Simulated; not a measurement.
# ScAu, PBE: a self-consistent calculation at fixed positions

Program: an electronic-structure code (development build), plane waves with its own PAW datasets. The cell is a slab in vacuum. It was generated, and needn't be a real material.

## Input

Lengths are in Å, energies in eV and positions fractional. Keys for the starting density, mixing and convergence are left out.

```yaml
crystal:
  lattice:
    - [3.434114, 0.0, 0.0]
    - [-0.171804, -3.378561, 0.0]
    - [0.0, 0.0, 14.631053]
  atoms:
    - { symbol: Sc, position: [0.520222, 0.521946, 0.050666] }
    - { symbol: Au, position: [0.060819, 0.974305, 0.155439] }
kpoints:
  mp_grid: { grid: [5, 5, 1], shift: [0.5, 0.0, 0.0] }
magnetization:
  spin_polarized: false
scf:
  occupations: { method: fermi_dirac }
  lower_state_search: "off"
hamiltonian:
  pseudopotentials: { kind: paw }
  xc: pbe
basis:
  ecutwfc: 420
```

## Result

- Free energy: -15284.6202 eV per cell, -7642.3101 eV per atom (its zero depends on the PAW datasets)
- Energy extrapolated to zero smearing: -15284.5632 eV per cell
- Valence electrons: 30
- k-points at the start of the run: 13
- Spin: not polarised

Electrons near each atom are the smooth valence density's integral over a sphere (radii in Å: Sc 1.40, Au 1.40). The spheres may overlap, only waves up to 11 Å⁻¹ are summed, and the values aren't ionic charges.

| Atom | Electrons |
|---|---|
| Sc 1 | 9.40 |
| Au 2 | 17.78 |

Long-wave Fourier components of the smooth valence density, as its integral over the cell times exp(-iG·r), in electrons:

| h k l | d, Å | Re | Im |
|---|---|---|---|
| 0 0 1 | 14.631 | 20.5 | -18.8 |
| 0 0 2 | 7.316 | 1.29 | -22.0 |
| 0 0 3 | 4.877 | -10.4 | -10.4 |
| 0 0 4 | 3.658 | -7.83 | 2.28 |
| 1 0 0 | 3.430 | 5.28 | -4.00 |
| 0 1 0 | 3.379 | 6.02 | 3.02 |
| 1 0 1 | 3.339 | -3.32 | -9.50 |
| 1 0 -1 | 3.339 | 4.03 | 5.74 |
| 0 1 1 | 3.292 | 2.79 | -6.17 |
| 0 1 -1 | 3.292 | -1.20 | 10.2 |
| 1 0 2 | 3.105 | -12.8 | -4.23 |
| 1 0 -2 | 3.105 | -5.44 | 8.83 |
| 0 1 2 | 3.067 | -6.97 | -7.17 |
| 0 1 -2 | 3.067 | -11.6 | 7.13 |

This state isn't known to be the ground state.
